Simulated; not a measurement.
# S2CeCs, PBE: a self-consistent calculation at fixed positions

Program: an electronic-structure code (development build), plane waves with its own PAW datasets. The cell is a known structure type with other elements put in, then strained and with its atoms displaced. It was generated, and needn't be a real material.

## Input

Lengths are in Å, energies in eV and positions fractional. Keys for the starting density, mixing and convergence are left out.

```yaml
crystal:
  lattice:
    - [2.142632, 3.729197, -0.006632]
    - [-2.169063, 3.744457, -0.009687]
    - [-2.154761, 1.236302, 7.735585]
  atoms:
    - { symbol: S, position: [0.27472, 0.475242, 0.721619] }
    - { symbol: S, position: [0.723819, 0.461239, 0.290122] }
    - { symbol: Ce, position: [0.530281, 0.026922, 0.505484] }
    - { symbol: Cs, position: [0.959284, 0.003964, 0.971655] }
kpoints:
  mp_grid: { grid: [5, 5, 3], shift: [0.5, 0.0, 0.5] }
magnetization:
  spin_polarized: false
scf:
  occupations: { method: fermi_dirac }
  lower_state_search: "off"
hamiltonian:
  pseudopotentials: { kind: paw }
  xc: pbe
basis:
  ecutwfc: 420
```

## Result

- Free energy: -14056.7761 eV per cell, -3514.1940 eV per atom (its zero depends on the PAW datasets)
- Energy extrapolated to zero smearing: -14056.6121 eV per cell
- Valence electrons: 33
- k-points at the start of the run: 38
- Spin: not polarised

Electrons near each atom are the smooth valence density's integral over a sphere (radii in Å: S 1.32, Ce 1.40, Cs 1.40). The spheres may overlap, only waves up to 11 Å⁻¹ are summed, and the values aren't ionic charges.

| Atom | Electrons |
|---|---|
| S 1 | 5.37 |
| S 2 | 5.31 |
| Ce 3 | 9.25 |
| Cs 4 | 6.75 |

Long-wave Fourier components of the smooth valence density, as its integral over the cell times exp(-iG·r), in electrons:

| h k l | d, Å | Re | Im |
|---|---|---|---|
| 0 0 1 | 7.740 | -5.09 | 1.73 |
| 0 0 2 | 3.870 | 3.76 | 1.62 |
| 0 1 1 | 3.696 | -0.49 | 2.09 |
| 1 1 0 | 3.692 | -0.07 | 3.47 |
| 1 0 0 | 3.676 | -3.02 | 2.20 |
| 0 1 0 | 3.569 | 3.02 | -2.51 |
| 1 1 1 | 3.553 | 2.26 | -1.85 |
| 1 0 -1 | 3.546 | 3.35 | -0.88 |
| 1 1 -1 | 3.148 | 13.2 | -0.08 |
| 0 1 2 | 3.143 | 13.3 | 0.60 |
| 1 0 1 | 3.133 | 13.6 | 0.06 |
| 0 1 -1 | 2.921 | -0.29 | 0.41 |
| 1 0 -2 | 2.906 | 1.28 | 0.52 |
| 1 1 2 | 2.905 | -0.48 | 3.55 |

This state isn't known to be the ground state.
